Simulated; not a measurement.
# CuF6Bi, a composed functional: a self-consistent calculation at fixed positions

Program: an electronic-structure code (development build), plane waves with its own PAW datasets. The cell is disordered. It was generated, and needn't be a real material.

## Input

Lengths are in Å, energies in eV and positions fractional. Keys for the starting density, mixing and convergence are left out.

```yaml
crystal:
  lattice:
    - [5.036301, -0.037183, 0.775143]
    - [0.093055, 5.020725, -0.386871]
    - [-0.062966, 0.141783, 5.109671]
  atoms:
    - { symbol: Cu, position: [0.885293, 0.500022, 0.196022] }
    - { symbol: F, position: [0.170299, 0.036799, 0.254111] }
    - { symbol: F, position: [0.478996, 0.304011, 0.602902] }
    - { symbol: F, position: [0.553261, 0.971819, 0.340202] }
    - { symbol: F, position: [0.374504, 0.314205, 0.013841] }
    - { symbol: F, position: [0.368384, 0.601814, 0.327933] }
    - { symbol: F, position: [0.101961, 0.467187, 0.639536] }
    - { symbol: Bi, position: [0.869037, 0.973435, 0.750919] }
kpoints:
  mp_grid: { grid: [4, 4, 4], shift: [0.5, 0.5, 0.5] }
magnetization:
  spin_polarized: false
scf:
  occupations: { method: fermi_dirac }
  lower_state_search: "off"
hamiltonian:
  pseudopotentials: { kind: paw }
  xc: { exchange: r2scan, correlation: pbesol }
basis:
  ecutwfc: 500
```

## Result

- Free energy: -23913.0473 eV per cell, -2989.1309 eV per atom (its zero depends on the PAW datasets)
- Energy extrapolated to zero smearing: -23912.9593 eV per cell
- Valence electrons: 76
- k-points at the start of the run: 32
- Spin: not polarised

Electrons near each atom are the smooth valence density's integral over a sphere (radii in Å: Cu 1.40, F 0.96, Bi 1.40). The spheres may overlap, only waves up to 11 Å⁻¹ are summed, and the values aren't ionic charges.

| Atom | Electrons |
|---|---|
| Cu 1 | 17.62 |
| F 2 | 6.56 |
| F 3 | 6.50 |
| F 4 | 6.52 |
| F 5 | 6.50 |
| F 6 | 6.50 |
| F 7 | 6.57 |
| Bi 8 | 12.11 |

Long-wave Fourier components of the smooth valence density, as its integral over the cell times exp(-iG·r), in electrons:

| h k l | d, Å | Re | Im |
|---|---|---|---|
| 0 0 1 | 5.056 | -3.89 | -14.2 |
| 1 0 0 | 5.046 | 7.12 | 1.62 |
| 0 1 0 | 5.030 | -9.49 | -8.04 |
| 1 0 1 | 3.851 | 4.52 | 4.57 |
| 0 1 -1 | 3.658 | -8.28 | -13.9 |
| 1 1 0 | 3.574 | -11.4 | 7.36 |
| 1 -1 0 | 3.551 | -0.89 | -3.38 |
| 0 1 1 | 3.480 | 1.79 | 8.85 |
| 1 0 -1 | 3.345 | 7.31 | 2.38 |
| 1 -1 1 | 3.108 | -7.32 | 6.85 |
| 1 1 1 | 3.010 | -26.8 | 5.29 |
| 1 1 -1 | 2.834 | 20.0 | -14.0 |
| 1 -1 -1 | 2.739 | 14.3 | -21.0 |
| 0 0 2 | 2.528 | -21.2 | -10.0 |

This state isn't known to be the ground state.
